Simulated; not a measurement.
# Bi4Pd4, PBE: a self-consistent calculation at fixed positions

Program: an electronic-structure code (development build), plane waves with its own PAW datasets. The cell is strained, with displaced atoms. It was generated, and needn't be a real material.

## Input

Lengths are in Å, energies in eV and positions fractional. Keys for the starting density, mixing and convergence are left out.

```yaml
crystal:
  lattice:
    - [6.203419, 3.674813, -0.029942]
    - [-2.043158, 3.632121, -0.016998]
    - [-0.008705, -0.031428, 5.638888]
  atoms:
    - { symbol: Bi, position: [0.171612, 0.510404, 0.251335] }
    - { symbol: Bi, position: [0.6763, 0.993747, 0.260175] }
    - { symbol: Bi, position: [0.326044, 0.01217, 0.762936] }
    - { symbol: Bi, position: [0.831873, 0.49076, 0.727035] }
    - { symbol: Pd, position: [0.99706, 0.978337, 0.994693], spin: 1, spin_axis: [-0.9243, -0.18837, -0.33194] }
    - { symbol: Pd, position: [0.50423, 0.514764, 0.004578], spin: 1, spin_axis: [-0.85821, 0.48559, 0.16638] }
    - { symbol: Pd, position: [0.997893, 0.998348, 0.495104], spin: 1, spin_axis: [0.79828, -0.53577, -0.27514] }
    - { symbol: Pd, position: [0.505331, 0.519422, 0.515839], spin: 1, spin_axis: [0.20263, 0.7808, -0.59101] }
kpoints:
  mp_grid: { grid: [3, 4, 3], shift: [0.5, 0.5, 0.5] }
magnetization:
  noncollinear: true
  spin_orbit: false
scf:
  occupations: { method: fermi_dirac }
hamiltonian:
  pseudopotentials: { kind: paw }
  xc: pbe
basis:
  ecutwfc: 420
```

## Result

- Free energy: -77479.2336 eV per cell, -9684.9042 eV per atom (its zero depends on the PAW datasets)
- Energy extrapolated to zero smearing: -77479.1428 eV per cell
- Valence electrons: 132
- k-points at the start of the run: 36
- Spin: spinor wavefunctions, with every site's spin moment under 0.01 μB

Electrons near each atom are the smooth valence density's integral over a sphere (radii in Å: Bi 1.40, Pd 1.40). The spheres may overlap, only waves up to 11 Å⁻¹ are summed, and the values aren't ionic charges.

| Atom | Electrons |
|---|---|
| Bi 1 | 12.92 |
| Bi 2 | 12.94 |
| Bi 3 | 12.92 |
| Bi 4 | 12.96 |
| Pd 5 | 17.46 |
| Pd 6 | 17.43 |
| Pd 7 | 17.53 |
| Pd 8 | 17.48 |

Long-wave Fourier components of the smooth valence density, as its integral over the cell times exp(-iG·r), in electrons:

| h k l | d, Å | Re | Im |
|---|---|---|---|
| 1 0 0 | 7.208 | 0.77 | 1.47 |
| 0 0 1 | 5.639 | -1.56 | 1.02 |
| 1 0 -1 | 4.459 | -1.31 | -1.73 |
| 1 0 1 | 4.424 | -0.63 | -3.68 |
| 0 1 0 | 4.166 | 0.04 | 4.83 |
| 1 1 0 | 3.643 | 35.2 | -0.91 |
| 2 0 0 | 3.604 | 31.8 | -0.37 |
| 1 -1 0 | 3.573 | 35.0 | 0.52 |
| 0 1 -1 | 3.364 | -0.64 | 2.03 |
| 0 1 1 | 3.338 | 3.16 | 0.42 |
| 1 1 -1 | 3.075 | -28.1 | 1.63 |
| 2 0 -1 | 3.048 | 26.9 | -1.10 |
| 1 1 1 | 3.044 | 28.6 | 2.25 |
| 2 0 1 | 3.026 | -25.5 | 1.68 |

This state isn't known to be the ground state.
